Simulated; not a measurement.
# NaO2Cu, a composed functional: a self-consistent calculation at fixed positions

Program: an electronic-structure code (development build), plane waves with its own PAW datasets. The cell matches entry 1529687 of the Crystallography Open Database, at 0.987 times its volume per atom.

## Input

Lengths are in Å, energies in eV and positions fractional. Keys for the starting density, mixing and convergence are left out.

```yaml
crystal:
  lattice:
    - [0.0, 2.735175, 0.0]
    - [3.16147, -1.367588, 0.0]
    - [-0.053541, 1.367588, -5.220437]
  atoms:
    - { symbol: Na, position: [0.5, 0.5, 0.5] }
    - { symbol: O, position: [0.3334, 0.8895, 0.2227] }
    - { symbol: O, position: [0.6666, 0.1105, 0.7773] }
    - { symbol: Cu, position: [0.0, 0.0, 0.0], spin: 1.0 }
kpoints:
  mp_grid: { grid: [5, 3, 2], shift: [0, 0, 0] }
magnetization:
  spin_polarized: true
scf:
  occupations: { method: fermi_dirac }
hamiltonian:
  pseudopotentials: { kind: paw }
  xc:
    exchange: pbe
    correlation: pbe
    exx: { coeff: 0.389, omega: 0.191 }
basis:
  ecutwfc: 420
```

## Result

The hybrid ran on the mesh above. Its free energy and density were then corrected to a 7×6×4 mesh, by adding the change that a PBE run showed between the two meshes.

- Free energy: -9243.2066 eV per cell, -2310.8016 eV per atom (its zero depends on the PAW datasets)
- Valence electrons: 40
- k-points at the start of the run: 16
- Spin: collinear, with every site's spin moment under 0.01 μB

Electrons near each atom are the smooth valence density's integral over a sphere (radii in Å: Na 1.40, O 0.95, Cu 1.40). The spheres may overlap, only waves up to 11 Å⁻¹ are summed, and the values aren't ionic charges.

| Atom | Electrons |
|---|---|
| Na 1 | 8.43 |
| O 2 | 5.71 |
| O 3 | 5.71 |
| Cu 4 | 19.84 |

Long-wave Fourier components of the smooth valence density, as its integral over the cell times exp(-iG·r), in electrons:

| h k l | d, Å | Re | Im |
|---|---|---|---|
| 0 0 1 | 5.220 | 11.0 | 0.00 |
| 0 1 0 | 3.161 | 15.0 | 0.00 |
| 0 1 -1 | 2.716 | 15.9 | 0.00 |
| 0 1 1 | 2.692 | 26.3 | 0.00 |
| 0 0 2 | 2.610 | 12.0 | 0.00 |
| 1 -1 1 | 2.443 | 3.03 | 0.00 |
| 1 0 0 | 2.443 | 3.04 | 0.00 |
| 1 -1 0 | 2.438 | 11.8 | 0.00 |
| 1 0 1 | 2.438 | 11.8 | 0.00 |
| 1 -1 2 | 2.040 | 21.8 | 0.00 |
| 1 0 -1 | 2.040 | 21.8 | 0.00 |
| 1 0 2 | 2.032 | 7.22 | 0.00 |
| 1 -1 -1 | 2.032 | 7.22 | 0.00 |
| 0 1 -2 | 2.023 | 0.35 | 0.00 |

This state isn't known to be the ground state.
